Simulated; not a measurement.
# Mg6Sb3, a composed functional: a self-consistent calculation at fixed positions

Program: an electronic-structure code (development build), plane waves with its own PAW datasets. The cell is a crystal's, with a point defect. It was generated, and needn't be a real material.

## Input

Lengths are in Å, energies in eV and positions fractional. Keys for the starting density, mixing and convergence are left out.

```yaml
crystal:
  lattice:
    - [6.767786, 3.97359, 0.016486]
    - [-2.282558, 4.019714, 0.09874]
    - [-0.065014, 0.1427, 7.24719]
  atoms:
    - { symbol: Mg, position: [0.974582, 0.038254, 0.980869] }
    - { symbol: Mg, position: [0.473632, 0.504103, 0.98546] }
    - { symbol: Sb, position: [0.201833, 0.503665, 0.245947] }
    - { symbol: Sb, position: [0.360819, 0.028231, 0.74268] }
    - { symbol: Sb, position: [0.83842, 0.498489, 0.785229] }
    - { symbol: Mg, position: [0.179903, 0.445029, 0.623806] }
    - { symbol: Mg, position: [0.673364, 0.96931, 0.665359] }
    - { symbol: Mg, position: [0.35709, 0.937518, 0.359248] }
    - { symbol: Mg, position: [0.819672, 0.486717, 0.430858] }
kpoints:
  mp_grid: { grid: [3, 4, 3], shift: [0.0, 0.0, 0.0] }
magnetization:
  spin_polarized: false
scf:
  occupations: { method: fermi_dirac }
  lower_state_search: "off"
hamiltonian:
  pseudopotentials: { kind: paw }
  xc: { exchange: { pbe: 0.37, b88: 0.63 }, correlation: pbe }
basis:
  ecutwfc: 420
```

## Result

- Free energy: -31043.3456 eV per cell, -3449.2606 eV per atom (its zero depends on the PAW datasets)
- Energy extrapolated to zero smearing: -31043.2841 eV per cell
- Valence electrons: 105
- k-points at the start of the run: 19
- Spin: not polarised

Electrons near each atom are the smooth valence density's integral over a sphere (radii in Å: Mg 1.40, Sb 1.40). The spheres may overlap, only waves up to 11 Å⁻¹ are summed, and the values aren't ionic charges.

| Atom | Electrons |
|---|---|
| Mg 1 | 8.71 |
| Mg 2 | 8.73 |
| Sb 3 | 13.27 |
| Sb 4 | 13.36 |
| Sb 5 | 13.35 |
| Mg 6 | 9.02 |
| Mg 7 | 9.08 |
| Mg 8 | 8.95 |
| Mg 9 | 8.85 |

Long-wave Fourier components of the smooth valence density, as its integral over the cell times exp(-iG·r), in electrons:

| h k l | d, Å | Re | Im |
|---|---|---|---|
| 1 0 0 | 7.847 | 0.32 | -11.1 |
| 0 0 1 | 7.242 | -4.47 | 18.4 |
| 1 0 1 | 5.332 | -14.3 | -2.06 |
| 1 0 -1 | 5.312 | 17.1 | 4.54 |
| 0 1 0 | 4.619 | -12.4 | -2.41 |
| 1 1 0 | 4.006 | -17.0 | -8.57 |
| 0 1 1 | 3.972 | 5.56 | 8.59 |
| 1 -1 0 | 3.956 | -13.6 | 1.04 |
| 2 0 0 | 3.924 | -17.2 | 20.4 |
| 0 1 -1 | 3.821 | -4.63 | -11.8 |
| 0 0 2 | 3.621 | -15.2 | 5.12 |
| 1 1 1 | 3.565 | 31.3 | -10.5 |
| 1 -1 -1 | 3.524 | 13.1 | 3.57 |
| 2 0 1 | 3.455 | 16.6 | 3.50 |

This state isn't known to be the ground state.
